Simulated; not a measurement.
# Ba4Ge2Ga2N2, PBE: a self-consistent calculation at fixed positions

Program: an electronic-structure code (development build), plane waves with its own PAW datasets. The cell is strained, with displaced atoms. It was generated, and needn't be a real material.

## Input

Lengths are in Å, energies in eV and positions fractional. Keys for the starting density, mixing and convergence are left out.

```yaml
crystal:
  lattice:
    - [7.308016, 0.169934, 0.216045]
    - [0.098692, 4.065003, 0.009299]
    - [-2.774204, -0.05115, 8.894982]
  atoms:
    - { symbol: Ba, position: [0.783315, 0.254205, 0.051104] }
    - { symbol: Ba, position: [0.200021, 0.681652, 0.969719] }
    - { symbol: Ba, position: [0.81158, 0.289464, 0.624199] }
    - { symbol: Ba, position: [0.178797, 0.763595, 0.364208] }
    - { symbol: Ge, position: [0.33364, 0.236797, 0.669385] }
    - { symbol: Ge, position: [0.658636, 0.746608, 0.283505] }
    - { symbol: Ga, position: [0.423767, 0.228234, 0.246785] }
    - { symbol: Ga, position: [0.546491, 0.778895, 0.755953] }
    - { symbol: "N", position: [0.184348, 0.256132, 0.153948] }
    - { symbol: "N", position: [0.818231, 0.785555, 0.825918] }
kpoints:
  mp_grid: { grid: [3, 5, 2], shift: [0.5, 0.5, 0.0] }
magnetization:
  spin_polarized: false
scf:
  occupations: { method: fermi_dirac }
hamiltonian:
  pseudopotentials: { kind: paw }
  xc: pbe
basis:
  ecutwfc: 420
```

## Result

- Free energy: -40726.9372 eV per cell, -4072.6937 eV per atom (its zero depends on the PAW datasets)
- Energy extrapolated to zero smearing: -40726.9093 eV per cell
- Valence electrons: 104
- k-points at the start of the run: 16
- Spin: not polarised

Electrons near each atom are the smooth valence density's integral over a sphere (radii in Å: Ba 1.40, Ge 1.40, Ga 1.40, N 1.02). The spheres may overlap, only waves up to 11 Å⁻¹ are summed, and the values aren't ionic charges.

| Atom | Electrons |
|---|---|
| Ba 1 | 7.41 |
| Ba 2 | 7.47 |
| Ba 3 | 7.40 |
| Ba 4 | 7.44 |
| Ge 5 | 12.87 |
| Ge 6 | 12.88 |
| Ga 7 | 12.70 |
| Ga 8 | 12.31 |
| N 9 | 4.93 |
| N 10 | 4.71 |

Long-wave Fourier components of the smooth valence density, as its integral over the cell times exp(-iG·r), in electrons:

| h k l | d, Å | Re | Im |
|---|---|---|---|
| 0 0 1 | 8.973 | 1.31 | -2.57 |
| 1 0 0 | 7.035 | -21.4 | -1.99 |
| 1 0 -1 | 6.442 | 8.02 | 2.05 |
| 1 0 1 | 4.929 | 3.71 | 2.19 |
| 0 0 2 | 4.487 | -33.1 | -6.70 |
| 1 0 -2 | 4.351 | 33.3 | -4.50 |
| 0 1 0 | 4.062 | 1.56 | -0.43 |
| 0 1 1 | 3.704 | -3.54 | 3.55 |
| 0 1 -1 | 3.697 | 0.60 | 1.68 |
| 2 0 -1 | 3.623 | 11.0 | -6.22 |
| 1 1 0 | 3.590 | -19.9 | -0.27 |
| 2 0 0 | 3.518 | -14.7 | 1.06 |
| 1 1 -1 | 3.501 | -0.99 | 1.59 |
| 1 -1 0 | 3.449 | 12.6 | 0.63 |

This state isn't known to be the ground state.
